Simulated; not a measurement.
# F12Sb2Ba, r2SCAN: a self-consistent calculation at fixed positions

Program: an electronic-structure code (development build), plane waves with its own PAW datasets. The cell is a known structure type with other elements put in, at an estimated volume, with no exact symmetry. It was generated, and needn't be a real material.

## Input

Lengths are in Å, energies in eV and positions fractional. Keys for the starting density, mixing and convergence are left out.

```yaml
crystal:
  lattice:
    - [4.87477202, 0.02638646, 0.039602]
    - [-2.23474174, 4.50333284, -0.01758252]
    - [-1.48554572, -3.20059539, 7.67738962]
  atoms:
    - { symbol: F, position: [0.303023, 0.865298, 0.515812] }
    - { symbol: Sb, position: [0.896546, 0.602749, 0.396321] }
    - { symbol: Sb, position: [0.563095, 0.256691, 0.890863] }
    - { symbol: F, position: [0.180871, 0.013765, 0.769532] }
    - { symbol: F, position: [0.795686, 0.855627, 0.515008] }
    - { symbol: F, position: [0.485385, 0.499234, 0.023422] }
    - { symbol: F, position: [0.63036, 0.476161, 0.767376] }
    - { symbol: F, position: [0.667997, 0.023983, 0.768473] }
    - { symbol: F, position: [0.004981, 0.390071, 0.274168] }
    - { symbol: F, position: [0.507019, 0.370711, 0.272795] }
    - { symbol: F, position: [0.526012, 0.05645, 0.021775] }
    - { symbol: F, position: [0.948012, 0.832389, 0.273313] }
    - { symbol: F, position: [0.974424, 0.515951, 0.024819] }
    - { symbol: Ba, position: [0.000305, 0.995408, 0.999547] }
    - { symbol: F, position: [0.853674, 0.401926, 0.516112] }
kpoints:
  mp_grid: { grid: [4, 4, 3], shift: [0.0, 0.5, 0.0] }
magnetization:
  spin_polarized: false
scf:
  occupations: { method: cold, width: 0.019 }
  lower_state_search: "off"
hamiltonian:
  pseudopotentials: { kind: paw }
  xc: r2scan
basis:
  ecutwfc: 500
```

## Result

- Free energy: -28668.3189 eV per cell, -1911.2213 eV per atom (its zero depends on the PAW datasets)
- Energy extrapolated to zero smearing: -28668.3189 eV per cell
- Valence electrons: 124
- k-points at the start of the run: 24
- Spin: not polarised

Electrons near each atom are the smooth valence density's integral over a sphere (radii in Å: F 0.96, Sb 1.40, Ba 1.40). The spheres may overlap, only waves up to 11 Å⁻¹ are summed, and the values aren't ionic charges.

| Atom | Electrons |
|---|---|
| F 1 | 6.95 |
| Sb 2 | 18.76 |
| Sb 3 | 18.57 |
| F 4 | 7.06 |
| F 5 | 6.97 |
| F 6 | 7.05 |
| F 7 | 6.99 |
| F 8 | 7.02 |
| F 9 | 7.09 |
| F 10 | 7.02 |
| F 11 | 7.06 |
| F 12 | 6.98 |
| F 13 | 6.95 |
| Ba 14 | 7.69 |
| F 15 | 7.09 |

Long-wave Fourier components of the smooth valence density, as the integral over the cell of the density times exp(-iG·r), in electrons:

| h k l | d, Å | Re | Im |
|---|---|---|---|
| 0 0 1 | 7.690 | 6.74 | -0.66 |
| 0 1 -1 | 4.450 | -4.92 | -39.8 |
| 1 0 -1 | 4.277 | -18.8 | 15.5 |
| 1 -1 0 | 4.193 | -6.05 | -35.1 |
| 0 1 0 | 4.170 | -6.92 | -5.12 |
| 1 0 0 | 4.132 | 2.71 | 23.4 |
| 0 0 2 | 3.845 | 10.1 | 20.7 |
| 1 -1 1 | 3.761 | 5.04 | -1.67 |
| 1 -1 -1 | 3.607 | 3.16 | 1.49 |
| 0 1 -2 | 3.596 | -6.94 | 15.5 |
| 1 0 -2 | 3.439 | 10.6 | 2.09 |
| 1 0 1 | 3.222 | -19.7 | -23.2 |
| 0 1 1 | 3.189 | 10.2 | -1.66 |
| 1 -1 2 | 2.907 | 3.50 | 0.27 |

This state isn't known to be the ground state.
